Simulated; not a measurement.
# Pd, PBE: a self-consistent calculation at fixed positions

Program: an electronic-structure code (development build), plane waves with its own PAW datasets. The system is an isolated atom, molecule or cluster in a periodic box.

## Input

Lengths are in Å, energies in eV and positions fractional. Keys for the starting density, mixing and convergence are left out.

```yaml
crystal:
  lattice:
    - [6.854635, 0.0, 0.0]
    - [0.0, 9.056628, 0.0]
    - [0.0, 0.0, 8.802577]
  atoms:
    - { symbol: Pd, position: [0.096079, 0.847647, 0.081397] }
kpoints:
  mp_grid: { grid: [1, 1, 1], shift: [0.0, 0.0, 0.0] }
magnetization:
  spin_polarized: false
scf:
  occupations: { method: fermi_dirac }
  lower_state_search: "off"
hamiltonian:
  pseudopotentials: { kind: paw }
  xc: pbe
basis:
  ecutwfc: 420
```

## Result

- Free energy: -6969.1696 eV per cell, -6969.1696 eV per atom (its zero depends on the PAW datasets)
- Energy extrapolated to zero smearing: -6969.1258 eV per cell
- Valence electrons: 18
- k-points at the start of the run: 1
- Spin: not polarised

Electrons near each atom are the smooth valence density's integral over a sphere (radii in Å: Pd 1.40). The spheres may overlap, only waves up to 11 Å⁻¹ are summed, and the values aren't ionic charges.

| Atom | Electrons |
|---|---|
| Pd 1 | 16.97 |

Long-wave Fourier components of the smooth valence density, as its integral over the cell times exp(-iG·r), in electrons:

| h k l | d, Å | Re | Im |
|---|---|---|---|
| 0 1 0 | 9.057 | 9.84 | 14.0 |
| 0 0 1 | 8.803 | 14.9 | -8.34 |
| 1 0 0 | 6.855 | 13.5 | -9.34 |
| 0 1 1 | 6.312 | 14.6 | 6.99 |
| 0 1 -1 | 6.312 | 1.65 | 16.1 |
| 1 1 0 | 5.466 | 14.7 | 5.42 |
| 1 -1 0 | 5.466 | 0.15 | -15.7 |
| 1 0 1 | 5.408 | 6.87 | -14.0 |
| 1 0 -1 | 5.408 | 15.6 | -1.44 |
| 1 1 1 | 4.643 | 14.7 | -2.34 |
| 1 1 -1 | 4.643 | 9.67 | 11.3 |
| 1 -1 1 | 4.643 | -7.17 | -13.1 |
| 1 -1 -1 | 4.643 | 7.42 | -12.9 |
| 0 2 0 | 4.528 | -4.98 | 13.9 |

This state isn't known to be the ground state.
